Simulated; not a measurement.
# Gd3NIn, a composed functional: a self-consistent calculation at fixed positions

Program: an electronic-structure code (development build), plane waves with its own PAW datasets. The cell is strained, with displaced atoms. It was generated, and needn't be a real material.

## Input

Lengths are in Å, energies in eV and positions fractional. Keys for the starting density, mixing and convergence are left out.

```yaml
crystal:
  lattice:
    - [4.990976, -0.134947, 0.020893]
    - [-0.134947, 5.146441, -0.078339]
    - [0.020893, -0.078339, 4.938735]
  atoms:
    - { symbol: Gd, position: [0.543458, 0.580244, 0.980372] }
    - { symbol: Gd, position: [0.950234, 0.512327, 0.495391] }
    - { symbol: Gd, position: [0.497794, 0.034243, 0.477331] }
    - { symbol: "N", position: [0.500329, 0.523132, 0.548162] }
    - { symbol: In, position: [0.010174, 0.00609, 0.044898] }
kpoints:
  mp_grid: { grid: [4, 4, 4], shift: [0.5, 0.0, 0.5] }
magnetization:
  spin_polarized: false
scf:
  occupations: { method: fermi_dirac }
  lower_state_search: "off"
hamiltonian:
  pseudopotentials: { kind: paw }
  xc:
    exchange: { pbe: { weight: 1.0, kappa: 1.265, mu: 0.2264 } }
    correlation: pbesol
basis:
  ecutwfc: 420
```

## Result

- Free energy: -34072.1069 eV per cell, -6814.4214 eV per atom (its zero depends on the PAW datasets)
- Energy extrapolated to zero smearing: -34070.9600 eV per cell
- Valence electrons: 72
- k-points at the start of the run: 32
- Spin: not polarised

Electrons near each atom are the smooth valence density's integral over a sphere (radii in Å: Gd 1.40, N 1.02, In 1.40). The spheres may overlap, only waves up to 11 Å⁻¹ are summed, and the values aren't ionic charges.

| Atom | Electrons |
|---|---|
| Gd 1 | 16.02 |
| Gd 2 | 15.94 |
| Gd 3 | 15.86 |
| N 4 | 4.82 |
| In 5 | 11.52 |

Long-wave Fourier components of the smooth valence density, as its integral over the cell times exp(-iG·r), in electrons:

| h k l | d, Å | Re | Im |
|---|---|---|---|
| 0 1 0 | 5.139 | -6.83 | 5.30 |
| 1 0 0 | 4.986 | -8.50 | 7.49 |
| 0 0 1 | 4.937 | -8.42 | -2.25 |
| 1 -1 0 | 3.677 | 1.60 | -4.31 |
| 0 1 -1 | 3.616 | 3.40 | 12.9 |
| 1 0 1 | 3.521 | 0.62 | -4.53 |
| 0 1 1 | 3.507 | 0.70 | 0.25 |
| 1 0 -1 | 3.495 | 1.56 | 2.75 |
| 1 1 0 | 3.487 | -2.27 | -10.1 |
| 1 -1 1 | 2.988 | 32.9 | 10.0 |
| 1 -1 -1 | 2.911 | 34.0 | 6.01 |
| 1 1 -1 | 2.870 | 29.6 | -8.52 |
| 1 1 1 | 2.827 | 31.2 | -5.24 |
| 0 2 0 | 2.570 | 31.6 | -14.3 |

This state isn't known to be the ground state.
